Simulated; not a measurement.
# F6Rb2KTi, LDA +U: a self-consistent calculation at fixed positions

Program: an electronic-structure code (development build), plane waves with its own PAW datasets. The cell is a known structure type with other elements put in, at an estimated volume. It was generated, and needn't be a real material.

## Input

Lengths are in Å, energies in eV and positions fractional. Keys for the starting density, mixing and convergence are left out.

```yaml
crystal:
  lattice:
    - [0.0, 4.428954, 4.428954]
    - [4.428954, 0.0, 4.428954]
    - [4.428954, 4.428954, 0.0]
  atoms:
    - { symbol: F, position: [0.78, 0.22, 0.22] }
    - { symbol: F, position: [0.22, 0.78, 0.22] }
    - { symbol: F, position: [0.22, 0.78, 0.78] }
    - { symbol: F, position: [0.78, 0.22, 0.78] }
    - { symbol: F, position: [0.22, 0.22, 0.78] }
    - { symbol: F, position: [0.78, 0.78, 0.22] }
    - { symbol: Rb, position: [0.25, 0.25, 0.25] }
    - { symbol: Rb, position: [0.75, 0.75, 0.75] }
    - { symbol: K, position: [0.5, 0.5, 0.5] }
    - { symbol: Ti, position: [0.0, 0.0, 0.0] }
kpoints:
  mp_grid: { grid: [4, 4, 4], shift: [0.0, 0.0, 0.0] }
magnetization:
  spin_polarized: true
scf:
  occupations: { method: gaussian, width: 0.2497 }
hamiltonian:
  pseudopotentials: { kind: paw }
  xc: lda
  hubbard:
    projectors: all-electron-ortho-atomic
    sites:
      - { species: Ti, l: d, u_eff: 5.78 }
      - { species: F, l: p, u_eff: 0.0 }
    v: [{ species: [Ti, F], l: [d, p], v: 0.77, r_cut: 2.338 }]
basis:
  ecutwfc: 420
```

## Result

- Free energy: -15062.0084 eV per cell, -1506.2008 eV per atom (its zero depends on the PAW datasets)
- Energy extrapolated to zero smearing: -15062.0084 eV per cell
- Valence electrons: 81
- k-points at the start of the run: 36 (the crystal's symmetry wasn't imposed)
- Spin: collinear
- Total spin moment of the cell: about 1.0 μB

Electrons near each atom are the smooth valence density's integral over a sphere (radii in Å: F 0.96, Rb 1.40, K 1.40, Ti 1.40). The spheres may overlap, only waves up to 11 Å⁻¹ are summed, and the values aren't ionic charges. The spin moments are the program's own, from other spheres that don't overlap.

| Atom | Electrons | Spin moment, μB |
|---|---|---|
| F 1 | 6.71 | 0.01 |
| F 2 | 6.71 | 0.00 |
| F 3 | 6.71 | 0.01 |
| F 4 | 6.71 | 0.00 |
| F 5 | 6.71 | 0.00 |
| F 6 | 6.71 | 0.00 |
| Rb 7 | 7.42 | 0.00 |
| Rb 8 | 7.42 | 0.00 |
| K 9 | 7.95 | 0.00 |
| Ti 10 | 11.82 | 0.70 |

Long-wave Fourier components of the smooth valence density, as its integral over the cell times exp(-iG·r), in electrons:

| h k l | d, Å | Re | Im |
|---|---|---|---|
| 0 0 1 | 5.114 | 9.83 | 0.00 |
| 0 1 0 | 5.114 | 9.83 | 0.00 |
| 1 0 0 | 5.114 | 9.86 | 0.00 |
| 1 1 1 | 5.114 | 9.86 | 0.00 |
| 0 1 1 | 4.429 | 17.2 | 0.00 |
| 1 0 1 | 4.429 | 17.3 | 0.00 |
| 1 1 0 | 4.429 | 17.3 | 0.00 |
| 0 1 -1 | 3.132 | 11.7 | 0.00 |
| 1 0 -1 | 3.132 | 11.7 | 0.00 |
| 1 1 2 | 3.132 | 11.7 | 0.00 |
| 1 2 1 | 3.132 | 11.7 | 0.00 |
| 1 -1 0 | 3.132 | 11.7 | 0.00 |
| 2 1 1 | 3.132 | 11.9 | 0.00 |
| 0 1 2 | 2.671 | 0.31 | 0.00 |

This state isn't known to be the ground state.
